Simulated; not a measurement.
# GeO, a composed functional: a self-consistent calculation at fixed positions

Program: an electronic-structure code (development build), plane waves with its own PAW datasets. The cell is a known structure type with other elements put in, at an estimated volume. It was generated, and needn't be a real material.

## Input

Lengths are in Å, energies in eV and positions fractional. Keys for the starting density, mixing and convergence are left out.

```yaml
crystal:
  lattice:
    - [0.0, 2.344733, 2.344733]
    - [2.344733, 0.0, 2.344733]
    - [2.344733, 2.344733, 0.0]
  atoms:
    - { symbol: Ge, position: [0.0, 0.0, 0.0] }
    - { symbol: O, position: [0.25, 0.25, 0.25] }
kpoints:
  mp_grid: { grid: [4, 4, 4], shift: [0, 0, 0] }
magnetization:
  spin_polarized: false
scf:
  occupations: { method: fermi_dirac }
hamiltonian:
  pseudopotentials: { kind: paw }
  xc: { exchange: pbe, correlation: pbe, exx: { coeff: 0.073 } }
basis:
  ecutwfc: 420
```

## Result

The hybrid ran on the mesh above. Its free energy and density were then corrected to a 7×7×7 mesh, by adding the change that a PBE run showed between the two meshes.

- Free energy: -4860.4287 eV per cell, -2430.2144 eV per atom (its zero depends on the PAW datasets)
- Valence electrons: 20
- k-points at the start of the run: 8
- Spin: not polarised

Electrons near each atom are the smooth valence density's integral over a sphere (radii in Å: Ge 1.40, O 0.95). The spheres may overlap, only waves up to 11 Å⁻¹ are summed, and the values aren't ionic charges.

| Atom | Electrons |
|---|---|
| Ge 1 | 13.13 |
| O 2 | 5.75 |

Long-wave Fourier components of the smooth valence density, as the integral over the cell of the density times exp(-iG·r), in electrons:

| h k l | d, Å | Re | Im |
|---|---|---|---|
| 0 0 1 | 2.708 | 9.06 | -4.14 |
| 0 1 0 | 2.708 | 9.06 | -4.14 |
| 1 0 0 | 2.708 | 9.06 | -4.14 |
| 1 1 1 | 2.708 | 9.06 | 4.14 |
| 0 1 1 | 2.345 | 4.60 | 0.00 |
| 1 0 1 | 2.345 | 4.60 | 0.00 |
| 1 1 0 | 2.345 | 4.60 | 0.00 |
| 0 1 -1 | 1.658 | 8.46 | 0.00 |
| 1 0 -1 | 1.658 | 8.46 | 0.00 |
| 1 1 2 | 1.658 | 8.46 | 0.00 |
| 1 -1 0 | 1.658 | 8.46 | 0.00 |
| 1 2 1 | 1.658 | 8.46 | 0.00 |
| 2 1 1 | 1.658 | 8.46 | 0.00 |
| 0 1 2 | 1.414 | 5.29 | 1.56 |

This state isn't known to be the ground state.
